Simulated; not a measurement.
# S4Si, r2SCAN: a self-consistent calculation at fixed positions

Program: an electronic-structure code (development build), plane waves with its own PAW datasets. The system is an isolated atom, molecule or cluster in a periodic box.

## Input

Lengths are in Å, energies in eV and positions fractional. Keys for the starting density, mixing and convergence are left out.

```yaml
crystal:
  lattice:
    - [13.028428, 0.0, 0.0]
    - [0.0, 13.399688, 0.0]
    - [0.0, 0.0, 13.136266]
  atoms:
    - { symbol: S, position: [0.614098595, 0.483884362, 0.532160684] }
    - { symbol: Si, position: [0.461086945, 0.513139257, 0.489873492] }
    - { symbol: S, position: [0.464877965, 0.624790627, 0.382733448] }
    - { symbol: S, position: [0.385901405, 0.569950099, 0.617266552] }
    - { symbol: S, position: [0.408633357, 0.375209373, 0.439711841] }
kpoints:
  mp_grid: { grid: [1, 1, 1], shift: [0.0, 0.0, 0.0] }
magnetization:
  spin_polarized: false
scf:
  occupations: { method: fermi_dirac }
  lower_state_search: "off"
hamiltonian:
  pseudopotentials: { kind: paw }
  xc: r2scan
basis:
  ecutwfc: 500
```

## Result

- Free energy: -4258.9046 eV per cell, -851.7809 eV per atom (its zero depends on the PAW datasets)
- Energy extrapolated to zero smearing: -4258.7118 eV per cell
- Valence electrons: 28
- k-points at the start of the run: 1
- Spin: not polarised

Electrons near each atom are the smooth valence density's integral over a sphere (radii in Å: S 1.32, Si 1.40). The spheres may overlap, only waves up to 11 Å⁻¹ are summed, and the values aren't ionic charges.

| Atom | Electrons |
|---|---|
| S 1 | 5.09 |
| Si 2 | 4.41 |
| S 3 | 5.15 |
| S 4 | 5.12 |
| S 5 | 5.13 |

Long-wave Fourier components of the smooth valence density, as its integral over the cell times exp(-iG·r), in electrons:

| h k l | d, Å | Re | Im |
|---|---|---|---|
| 0 1 0 | 13.400 | -22.7 | 2.17 |
| 0 0 1 | 13.136 | -23.1 | -1.20 |
| 1 0 0 | 13.028 | -22.6 | -5.27 |
| 0 1 1 | 9.380 | 18.7 | -0.90 |
| 0 1 -1 | 9.380 | 19.2 | -0.58 |
| 1 1 0 | 9.341 | 18.9 | 1.33 |
| 1 -1 0 | 9.341 | 17.5 | 5.61 |
| 1 0 1 | 9.250 | 18.4 | 5.53 |
| 1 0 -1 | 9.250 | 18.9 | 1.73 |
| 1 1 1 | 7.613 | -15.7 | -0.66 |
| 1 1 -1 | 7.613 | -15.1 | -1.95 |
| 1 -1 1 | 7.613 | -14.8 | -4.94 |
| 1 -1 -1 | 7.613 | -15.1 | -1.27 |
| 0 2 0 | 6.700 | 11.1 | -3.35 |

This state isn't known to be the ground state.
